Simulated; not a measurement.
# Sn4Te2Nb10, r2SCAN: a self-consistent calculation at fixed positions

Program: an electronic-structure code (development build), plane waves with its own PAW datasets. The cell is a known structure type with other elements put in, at an estimated volume. It was generated, and needn't be a real material.

## Input

Lengths are in Å, energies in eV and positions fractional. Keys for the starting density, mixing and convergence are left out.

```yaml
crystal:
  lattice:
    - [0.0, 0.0, 5.303815]
    - [5.422656, -5.422656, 2.651907]
    - [5.422656, 5.422656, -2.651907]
  atoms:
    - { symbol: Sn, position: [0.668, 0.5, 0.836] }
    - { symbol: Sn, position: [0.168, 0.164, 0.5] }
    - { symbol: Sn, position: [0.332, 0.5, 0.164] }
    - { symbol: Sn, position: [0.832, 0.836, 0.5] }
    - { symbol: Te, position: [0.25, 0.0, 0.0] }
    - { symbol: Te, position: [0.75, 0.0, 0.0] }
    - { symbol: Nb, position: [0.75, 0.5, 0.5] }
    - { symbol: Nb, position: [0.25, 0.5, 0.5] }
    - { symbol: Nb, position: [0.2204, 0.852, 0.2928] }
    - { symbol: Nb, position: [0.0724, 0.7072, 0.852] }
    - { symbol: Nb, position: [0.7796, 0.148, 0.7072] }
    - { symbol: Nb, position: [0.9276, 0.2928, 0.148] }
    - { symbol: Nb, position: [0.2796, 0.2928, 0.852] }
    - { symbol: Nb, position: [0.4276, 0.852, 0.7072] }
    - { symbol: Nb, position: [0.7204, 0.7072, 0.148] }
    - { symbol: Nb, position: [0.5724, 0.148, 0.2928] }
kpoints:
  mp_grid: { grid: [4, 3, 3], shift: [0.0, 0.5, 0.5] }
magnetization:
  spin_polarized: false
scf:
  occupations: { method: gaussian, width: 0.0203 }
  lower_state_search: "off"
hamiltonian:
  pseudopotentials: { kind: paw }
  xc: r2scan
basis:
  ecutwfc: 500
```

## Result

- Free energy: -83780.5407 eV per cell, -5236.2838 eV per atom (its zero depends on the PAW datasets)
- Energy extrapolated to zero smearing: -83780.5390 eV per cell
- Valence electrons: 218
- k-points at the start of the run: 14
- Spin: not polarised

Electrons near each atom are the smooth valence density's integral over a sphere (radii in Å: Sn 1.40, Te 1.40, Nb 1.40). The spheres may overlap, only waves up to 11 Å⁻¹ are summed, and the values aren't ionic charges.

| Atom | Electrons |
|---|---|
| Sn 1 | 12.54 |
| Sn 2 | 12.54 |
| Sn 3 | 12.54 |
| Sn 4 | 12.54 |
| Te 5 | 14.62 |
| Te 6 | 14.62 |
| Nb 7 | 11.35 |
| Nb 8 | 11.35 |
| Nb 9 | 11.28 |
| Nb 10 | 11.28 |
| Nb 11 | 11.28 |
| Nb 12 | 11.28 |
| Nb 13 | 11.28 |
| Nb 14 | 11.28 |
| Nb 15 | 11.28 |
| Nb 16 | 11.28 |

Long-wave Fourier components of the smooth valence density, as its integral over the cell times exp(-iG·r), in electrons:

| h k l | d, Å | Re | Im |
|---|---|---|---|
| 0 1 0 | 7.669 | 8.68 | 0.00 |
| 0 0 1 | 7.669 | 8.68 | 0.00 |
| 0 1 1 | 5.423 | 10.1 | 0.00 |
| 0 1 -1 | 5.423 | 10.1 | 0.00 |
| 0 2 0 | 3.834 | 10.7 | 0.00 |
| 0 0 2 | 3.834 | 10.7 | 0.00 |
| 1 0 1 | 3.579 | -8.07 | 0.00 |
| 1 0 -2 | 3.579 | 8.07 | 0.00 |
| 1 1 1 | 3.579 | 8.06 | 0.00 |
| 1 2 0 | 3.579 | -8.07 | 0.00 |
| 1 2 -1 | 3.579 | 8.06 | 0.00 |
| 1 -1 0 | 3.579 | 8.07 | 0.00 |
| 1 -1 -1 | 3.579 | -8.06 | 0.00 |
| 1 1 -2 | 3.579 | -8.06 | 0.00 |

This state isn't known to be the ground state.
